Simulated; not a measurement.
# Ni8Sn2, HSE06: a self-consistent calculation at fixed positions

Program: an electronic-structure code (development build), plane waves with its own PAW datasets. The cell is a known structure type with other elements put in, then strained and with its atoms displaced. It was generated, and needn't be a real material.

## Input

Lengths are in Å, energies in eV and positions fractional. Keys for the starting density, mixing and convergence are left out.

```yaml
crystal:
  lattice:
    - [6.415704, -0.085694, 0.214423]
    - [-0.085694, 6.364808, 0.063703]
    - [0.102181, 0.030357, 3.086399]
  atoms:
    - { symbol: Ni, position: [0.140923, 0.680499, 0.536768] }
    - { symbol: Ni, position: [0.335228, 0.165251, 0.509784] }
    - { symbol: Ni, position: [0.820461, 0.357759, 0.516297] }
    - { symbol: Ni, position: [0.661644, 0.838514, 0.535377] }
    - { symbol: Sn, position: [0.001309, 0.014375, 0.008935] }
    - { symbol: Sn, position: [0.507425, 0.504978, 0.998276] }
    - { symbol: Ni, position: [0.366845, 0.886513, 0.973419] }
    - { symbol: Ni, position: [0.127951, 0.375611, 0.005556] }
    - { symbol: Ni, position: [0.610802, 0.159904, 0.991924] }
    - { symbol: Ni, position: [0.862217, 0.629359, 0.995383] }
kpoints:
  mp_grid: { grid: [2, 2, 4], shift: [0, 0, 0] }
magnetization:
  spin_polarized: false
scf:
  occupations: { method: fermi_dirac }
hamiltonian:
  pseudopotentials: { kind: paw }
  xc: hse06
basis:
  ecutwfc: 420
```

## Result

The hybrid ran on the mesh above. Its free energy and density were then corrected to a 3×3×6 mesh, by adding the change that a PBE run showed between the two meshes.

- Free energy: -58755.3122 eV per cell, -5875.5312 eV per atom (its zero depends on the PAW datasets)
- Valence electrons: 172
- k-points at the start of the run: 12
- Spin: not polarised

Electrons near each atom are the smooth valence density's integral over a sphere (radii in Å: Ni 1.38, Sn 1.40). The spheres may overlap, only waves up to 11 Å⁻¹ are summed, and the values aren't ionic charges.

| Atom | Electrons |
|---|---|
| Ni 1 | 17.83 |
| Ni 2 | 17.94 |
| Ni 3 | 17.95 |
| Ni 4 | 17.77 |
| Sn 5 | 12.40 |
| Sn 6 | 12.55 |
| Ni 7 | 18.08 |
| Ni 8 | 18.00 |
| Ni 9 | 18.16 |
| Ni 10 | 18.23 |

Long-wave Fourier components of the smooth valence density, as its integral over the cell times exp(-iG·r), in electrons:

| h k l | d, Å | Re | Im |
|---|---|---|---|
| 1 0 0 | 6.403 | -1.19 | 1.47 |
| 0 1 0 | 6.362 | -2.04 | -1.62 |
| 1 -1 0 | 4.577 | -23.7 | -13.3 |
| 1 1 0 | 4.452 | -26.5 | -2.41 |
| 2 0 0 | 3.202 | -9.41 | -4.18 |
| 0 2 0 | 3.181 | -12.9 | 2.44 |
| 0 0 1 | 3.081 | 17.3 | 11.1 |
| 2 -1 0 | 2.892 | 0.72 | 2.66 |
| 1 -2 0 | 2.881 | 4.93 | 0.29 |
| 1 0 1 | 2.852 | -1.50 | -3.98 |
| 2 1 0 | 2.829 | 3.50 | 2.78 |
| 1 2 0 | 2.818 | -0.26 | -1.91 |
| 0 1 1 | 2.796 | -6.39 | -2.41 |
| 0 1 -1 | 2.750 | 3.55 | -5.15 |

This state isn't known to be the ground state.
